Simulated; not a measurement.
# Sr2InTaO6, a composed functional: a self-consistent calculation at fixed positions

Program: an electronic-structure code (development build), plane waves with its own PAW datasets. The cell matches entry 1544360 of the Crystallography Open Database, at 1.032 times its volume per atom.

## Input

Lengths are in Å, energies in eV and positions fractional. Keys for the starting density, mixing and convergence are left out.

```yaml
crystal:
  lattice:
    - [-2.92522871, 2.91854879, 4.12142949]
    - [2.9122731, -2.91854879, 4.12142949]
    - [2.92522871, 2.91854879, -4.12142949]
  atoms:
    - { symbol: Sr, position: [0.249, 0.751, 0.502] }
    - { symbol: Sr, position: [0.751, 0.249, 0.498] }
    - { symbol: In, position: [0.0, 0.0, 0.0] }
    - { symbol: Ta, position: [0.5, 0.5, 0.0] }
    - { symbol: O, position: [0.251, 0.288, 0.037] }
    - { symbol: O, position: [0.749, 0.712, 0.963] }
    - { symbol: O, position: [0.2023, 0.2323, 0.502] }
    - { symbol: O, position: [0.2697, 0.7677, 0.97] }
    - { symbol: O, position: [0.7977, 0.7677, 0.498] }
    - { symbol: O, position: [0.7303, 0.2323, 0.03] }
kpoints:
  mp_grid: { grid: [4, 4, 4], shift: [0.5, 0.5, 0.5] }
magnetization:
  spin_polarized: false
scf:
  occupations: { method: gaussian, width: 0.0315 }
  lower_state_search: "off"
hamiltonian:
  pseudopotentials: { kind: paw }
  xc: { exchange: slater, correlation: pbe }
basis:
  ecutwfc: 420
```

## Result

- Free energy: -25097.5094 eV per cell, -2509.7509 eV per atom (its zero depends on the PAW datasets)
- Energy extrapolated to zero smearing: -25097.5094 eV per cell
- Valence electrons: 82
- k-points at the start of the run: 22
- Spin: not polarised

Electrons near each atom are the smooth valence density's integral over a sphere (radii in Å: Sr 1.40, In 1.40, Ta 1.40, O 0.95). The spheres may overlap, only waves up to 11 Å⁻¹ are summed, and the values aren't ionic charges.

| Atom | Electrons |
|---|---|
| Sr 1 | 7.99 |
| Sr 2 | 7.99 |
| In 3 | 12.03 |
| Ta 4 | 11.44 |
| O 5 | 5.62 |
| O 6 | 5.62 |
| O 7 | 5.62 |
| O 8 | 5.62 |
| O 9 | 5.62 |
| O 10 | 5.62 |

Long-wave Fourier components of the smooth valence density, as the integral over the cell of the density times exp(-iG·r), in electrons:

| h k l | d, Å | Re | Im |
|---|---|---|---|
| 1 0 -1 | 4.767 | -3.90 | 0.00 |
| 0 1 -1 | 4.764 | 2.58 | 0.00 |
| 1 0 0 | 4.764 | 2.58 | 0.00 |
| 0 1 0 | 4.760 | 0.60 | 0.00 |
| 0 0 1 | 4.128 | 15.3 | 0.00 |
| 1 -1 0 | 4.128 | 15.3 | 0.00 |
| 1 1 -1 | 4.121 | 13.9 | 0.00 |
| 1 -1 -1 | 2.919 | 13.0 | 0.00 |
| 1 -1 1 | 2.918 | 13.9 | 0.00 |
| 1 1 -2 | 2.918 | 13.1 | 0.00 |
| 2 0 -1 | 2.918 | 13.1 | 0.00 |
| 0 2 -1 | 2.915 | 14.4 | 0.00 |
| 1 1 0 | 2.915 | 14.4 | 0.00 |
| 1 0 -2 | 2.490 | 3.71 | 0.00 |

This state isn't known to be the ground state.
